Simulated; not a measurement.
# IrF6Ba, PBEsol: a self-consistent calculation at fixed positions

Program: an electronic-structure code (development build), plane waves with its own PAW datasets. The cell is strained, with displaced atoms. It was generated, and needn't be a real material.

## Input

Lengths are in Å, energies in eV and positions fractional. Keys for the starting density, mixing and convergence are left out.

```yaml
crystal:
  lattice:
    - [3.675396, 1.852755, 2.350548]
    - [-3.858945, 2.067606, 2.4412]
    - [0.094292, -4.144554, 2.593076]
  atoms:
    - { symbol: Ir, position: [0.984595, 0.018146, 0.005782] }
    - { symbol: F, position: [0.233186, 0.328112, 0.941557] }
    - { symbol: F, position: [0.930767, 0.228927, 0.331358] }
    - { symbol: F, position: [0.316805, 0.944128, 0.24077] }
    - { symbol: F, position: [0.757286, 0.678718, 0.080966] }
    - { symbol: F, position: [0.06767, 0.788474, 0.690624] }
    - { symbol: F, position: [0.661212, 0.07751, 0.759744] }
    - { symbol: Ba, position: [0.500233, 0.501437, 0.500111] }
kpoints:
  mp_grid: { grid: [4, 4, 4], shift: [0.0, 0.5, 0.5] }
magnetization:
  spin_polarized: false
scf:
  occupations: { method: fermi_dirac }
  lower_state_search: "off"
hamiltonian:
  pseudopotentials: { kind: paw }
  xc: pbesol
basis:
  ecutwfc: 420
```

## Result

- Free energy: -22466.6919 eV per cell, -2808.3365 eV per atom (its zero depends on the PAW datasets)
- Energy extrapolated to zero smearing: -22466.5664 eV per cell
- Valence electrons: 69
- k-points at the start of the run: 32
- Spin: not polarised

Electrons near each atom are the smooth valence density's integral over a sphere (radii in Å: Ir 1.40, F 0.96, Ba 1.40). The spheres may overlap, only waves up to 11 Å⁻¹ are summed, and the values aren't ionic charges.

| Atom | Electrons |
|---|---|
| Ir 1 | 16.82 |
| F 2 | 6.79 |
| F 3 | 6.75 |
| F 4 | 6.67 |
| F 5 | 6.74 |
| F 6 | 6.72 |
| F 7 | 6.68 |
| Ba 8 | 7.30 |

Long-wave Fourier components of the smooth valence density, as its integral over the cell times exp(-iG·r), in electrons:

| h k l | d, Å | Re | Im |
|---|---|---|---|
| 0 1 0 | 4.882 | 15.3 | -2.22 |
| 0 0 1 | 4.848 | 13.9 | -0.93 |
| 1 0 0 | 4.636 | 13.5 | 0.94 |
| 1 -1 0 | 3.761 | 14.1 | 1.48 |
| 0 1 -1 | 3.665 | 12.1 | -0.96 |
| 1 0 -1 | 3.485 | 12.1 | 1.08 |
| 0 1 1 | 3.252 | 8.21 | -0.56 |
| 1 0 1 | 3.231 | 9.37 | -0.28 |
| 1 1 0 | 3.068 | 8.92 | -0.61 |
| 1 -1 1 | 3.016 | 15.7 | 0.48 |
| 1 -1 -1 | 2.929 | 14.2 | 3.39 |
| 1 1 -1 | 2.752 | 14.4 | -0.25 |
| 1 1 1 | 2.457 | -22.9 | 1.33 |
| 0 2 0 | 2.441 | 1.61 | -1.48 |

This state isn't known to be the ground state.
